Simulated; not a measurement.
# MgNd, r2SCAN: a self-consistent calculation at fixed positions

Program: an electronic-structure code (development build), plane waves with its own PAW datasets. The cell is a known structure type with other elements put in, then strained and with its atoms displaced. It was generated, and needn't be a real material.

## Input

Lengths are in Å, energies in eV and positions fractional. Keys for the starting density, mixing and convergence are left out.

```yaml
crystal:
  lattice:
    - [3.831821, 0.008163, -0.019854]
    - [0.008163, 3.869463, -0.003135]
    - [-0.019854, -0.003135, 3.853658]
  atoms:
    - { symbol: Mg, position: [0.025834, 0.047683, 0.976241] }
    - { symbol: Nd, position: [0.542948, 0.517611, 0.476072] }
kpoints:
  mp_grid: { grid: [5, 5, 5], shift: [0.0, 0.5, 0.5] }
magnetization:
  spin_polarized: false
scf:
  occupations: { method: methfessel_paxton, width: 0.102 }
hamiltonian:
  pseudopotentials: { kind: paw }
  xc: r2scan
basis:
  ecutwfc: 500
```

## Result

- Free energy: -9268.6396 eV per cell, -4634.3198 eV per atom (its zero depends on the PAW datasets)
- Energy extrapolated to zero smearing: -9268.6344 eV per cell
- Valence electrons: 24
- k-points at the start of the run: 63
- Spin: not polarised

Electrons near each atom are the smooth valence density's integral over a sphere (radii in Å: Mg 1.40, Nd 1.40). The spheres may overlap, only waves up to 11 Å⁻¹ are summed, and the values aren't ionic charges.

| Atom | Electrons |
|---|---|
| Mg 1 | 8.96 |
| Nd 2 | 11.50 |

Long-wave Fourier components of the smooth valence density, as the integral over the cell of the density times exp(-iG·r), in electrons:

| h k l | d, Å | Re | Im |
|---|---|---|---|
| 0 1 0 | 3.869 | -0.89 | -1.41 |
| 0 0 1 | 3.853 | -0.56 | -0.09 |
| 1 0 0 | 3.832 | -0.33 | 0.98 |
| 0 1 -1 | 2.733 | 11.6 | -4.41 |
| 1 0 -1 | 2.731 | 11.7 | -4.41 |
| 1 1 0 | 2.728 | 11.4 | -5.14 |
| 0 1 1 | 2.728 | 12.4 | -0.78 |
| 1 -1 0 | 2.717 | 12.3 | 0.02 |
| 1 0 1 | 2.703 | 12.3 | -0.76 |
| 1 1 -1 | 2.236 | 1.35 | -1.36 |
| 1 -1 -1 | 2.227 | 2.09 | 1.20 |
| 1 1 1 | 2.218 | 1.73 | -0.92 |
| 1 -1 1 | 2.214 | 1.67 | 1.74 |
| 0 2 0 | 1.935 | 7.57 | -3.83 |

This state isn't known to be the ground state. Spin polarisation was switched off, and a magnetic state may lie much lower.
